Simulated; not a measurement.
# HfLi2Se6, r2SCAN50: a self-consistent calculation at fixed positions

Program: an electronic-structure code (development build), plane waves with its own PAW datasets. The cell is a known structure type with other elements put in, at an estimated volume. It was generated, and needn't be a real material.

## Input

Lengths are in Å, energies in eV and positions fractional. Keys for the starting density, mixing and convergence are left out.

```yaml
crystal:
  lattice:
    - [3.083089, 5.340063, 0.0]
    - [-3.083089, 5.340063, 0.0]
    - [0.0, 0.0, 5.757272]
  atoms:
    - { symbol: Hf, position: [0.0, 0.0, 0.0] }
    - { symbol: Li, position: [0.3333, 0.3334, 0.5] }
    - { symbol: Li, position: [0.6667, 0.6666, 0.5] }
    - { symbol: Se, position: [0.0, 0.3278, 0.2554] }
    - { symbol: Se, position: [0.6722, 0.0, 0.2554] }
    - { symbol: Se, position: [0.3278, 0.6722, 0.2554] }
    - { symbol: Se, position: [0.6722, 0.3278, 0.7446] }
    - { symbol: Se, position: [0.3278, 0.0, 0.7446] }
    - { symbol: Se, position: [0.0, 0.6722, 0.7446] }
kpoints:
  mp_grid: { grid: [2, 2, 2], shift: [0, 0, 0] }
magnetization:
  spin_polarized: false
scf:
  occupations: { method: cold, width: 0.0124 }
hamiltonian:
  pseudopotentials: { kind: paw }
  xc: r2scan50
basis:
  ecutwfc: 500
```

## Result

The hybrid ran on the mesh above. Its free energy and density were then corrected to a 4×4×3 mesh, by adding the change that an r2SCAN run showed between the two meshes.

- Free energy: -48995.8659 eV per cell, -5443.9851 eV per atom (its zero depends on the PAW datasets)
- Valence electrons: 128
- k-points at the start of the run: 6
- Spin: not polarised

Electrons near each atom are the smooth valence density's integral over a sphere (radii in Å: Hf 1.40, Li 1.40, Se 1.40). The spheres may overlap, only waves up to 11 Å⁻¹ are summed, and the values aren't ionic charges.

| Atom | Electrons |
|---|---|
| Hf 1 | 24.25 |
| Li 2 | 3.15 |
| Li 3 | 3.15 |
| Se 4 | 14.88 |
| Se 5 | 14.88 |
| Se 6 | 14.88 |
| Se 7 | 14.88 |
| Se 8 | 14.88 |
| Se 9 | 14.88 |

Long-wave Fourier components of the smooth valence density, as its integral over the cell times exp(-iG·r), in electrons:

| h k l | d, Å | Re | Im |
|---|---|---|---|
| 0 0 1 | 5.757 | 14.9 | 0.00 |
| 0 1 0 | 5.340 | 21.6 | 0.00 |
| 1 1 0 | 5.340 | 21.6 | 0.00 |
| 1 0 0 | 5.340 | 21.6 | 0.00 |
| 0 1 1 | 3.915 | 22.1 | 0.00 |
| 0 1 -1 | 3.915 | 22.1 | 0.00 |
| 1 1 1 | 3.915 | 22.1 | 0.00 |
| 1 1 -1 | 3.915 | 22.1 | 0.00 |
| 1 0 1 | 3.915 | 22.1 | 0.00 |
| 1 0 -1 | 3.915 | 22.1 | 0.00 |
| 1 2 0 | 3.083 | -11.6 | 0.00 |
| 1 -1 0 | 3.083 | -11.6 | 0.00 |
| 2 1 0 | 3.083 | -11.6 | 0.00 |
| 0 0 2 | 2.879 | -42.7 | 0.00 |

This state isn't known to be the ground state.
